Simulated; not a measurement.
# Tb2Pd6, PBE: a self-consistent calculation at fixed positions

Program: an electronic-structure code (development build), plane waves with its own PAW datasets. The cell is a known structure type with other elements put in, then strained and with its atoms displaced. It was generated, and needn't be a real material.

## Input

Lengths are in Å, energies in eV and positions fractional. Keys for the starting density, mixing and convergence are left out.

```yaml
crystal:
  lattice:
    - [5.276939, 0.01041, -0.004701]
    - [0.01041, 5.283166, 0.004881]
    - [-0.004701, 0.004881, 5.265831]
  atoms:
    - { symbol: Tb, position: [0.005959, 0.9867, 0.979752], spin: 6.0 }
    - { symbol: Tb, position: [0.481924, 0.461995, 0.522149], spin: 6.0 }
    - { symbol: Pd, position: [0.241908, 0.018233, 0.475417], spin: 1.0 }
    - { symbol: Pd, position: [0.483953, 0.753831, 0.013183], spin: 1.0 }
    - { symbol: Pd, position: [0.784815, 0.996885, 0.513907], spin: 1.0 }
    - { symbol: Pd, position: [0.524568, 0.264879, 0.974522], spin: 1.0 }
    - { symbol: Pd, position: [0.982917, 0.472057, 0.74031], spin: 1.0 }
    - { symbol: Pd, position: [0.009141, 0.48311, 0.267338], spin: 1.0 }
kpoints:
  mp_grid: { grid: [4, 4, 4], shift: [0.5, 0.5, 0.5] }
magnetization:
  spin_polarized: true
scf:
  occupations: { method: methfessel_paxton, width: 0.0379 }
hamiltonian:
  pseudopotentials: { kind: paw }
  xc: pbe
basis:
  ecutwfc: 420
```

## Result

- Free energy: -61728.5944 eV per cell, -7716.0743 eV per atom (its zero depends on the PAW datasets)
- Energy extrapolated to zero smearing: -61728.5947 eV per cell
- Valence electrons: 146
- k-points at the start of the run: 32
- Spin: collinear
- Total spin moment of the cell: about 12.6 μB

Electrons near each atom are the smooth valence density's integral over a sphere (radii in Å: Tb 1.40, Pd 1.40). The spheres may overlap, only waves up to 11 Å⁻¹ are summed, and the values aren't ionic charges. The spin moments are the program's own, from other spheres that don't overlap.

| Atom | Electrons | Spin moment, μB |
|---|---|---|
| Tb 1 | 16.86 | 5.96 |
| Tb 2 | 16.90 | 5.95 |
| Pd 3 | 17.39 | 0.06 |
| Pd 4 | 17.26 | 0.06 |
| Pd 5 | 17.36 | 0.07 |
| Pd 6 | 17.34 | 0.08 |
| Pd 7 | 17.37 | 0.06 |
| Pd 8 | 17.31 | 0.07 |

Long-wave Fourier components of the smooth valence density, as its integral over the cell times exp(-iG·r), in electrons:

| h k l | d, Å | Re | Im |
|---|---|---|---|
| 0 1 0 | 5.283 | -0.47 | -8.18 |
| 1 0 0 | 5.277 | 4.40 | -1.12 |
| 0 0 1 | 5.266 | -2.61 | 4.39 |
| 1 1 0 | 3.741 | 5.56 | 0.18 |
| 0 1 1 | 3.733 | 4.93 | 4.88 |
| 1 0 -1 | 3.731 | -0.46 | 2.92 |
| 1 -1 0 | 3.726 | 2.60 | -0.41 |
| 0 1 -1 | 3.726 | -3.56 | 7.12 |
| 1 0 1 | 3.724 | -11.7 | 0.84 |
| 1 1 1 | 3.050 | 1.33 | 0.60 |
| 1 1 -1 | 3.050 | 8.45 | -7.66 |
| 1 -1 -1 | 3.045 | -6.44 | -2.92 |
| 1 -1 1 | 3.038 | -3.33 | 2.76 |
| 0 2 0 | 2.642 | 39.2 | 12.7 |

This state isn't known to be the ground state. An open f shell has many self-consistent states, and a run often ends in a higher one.
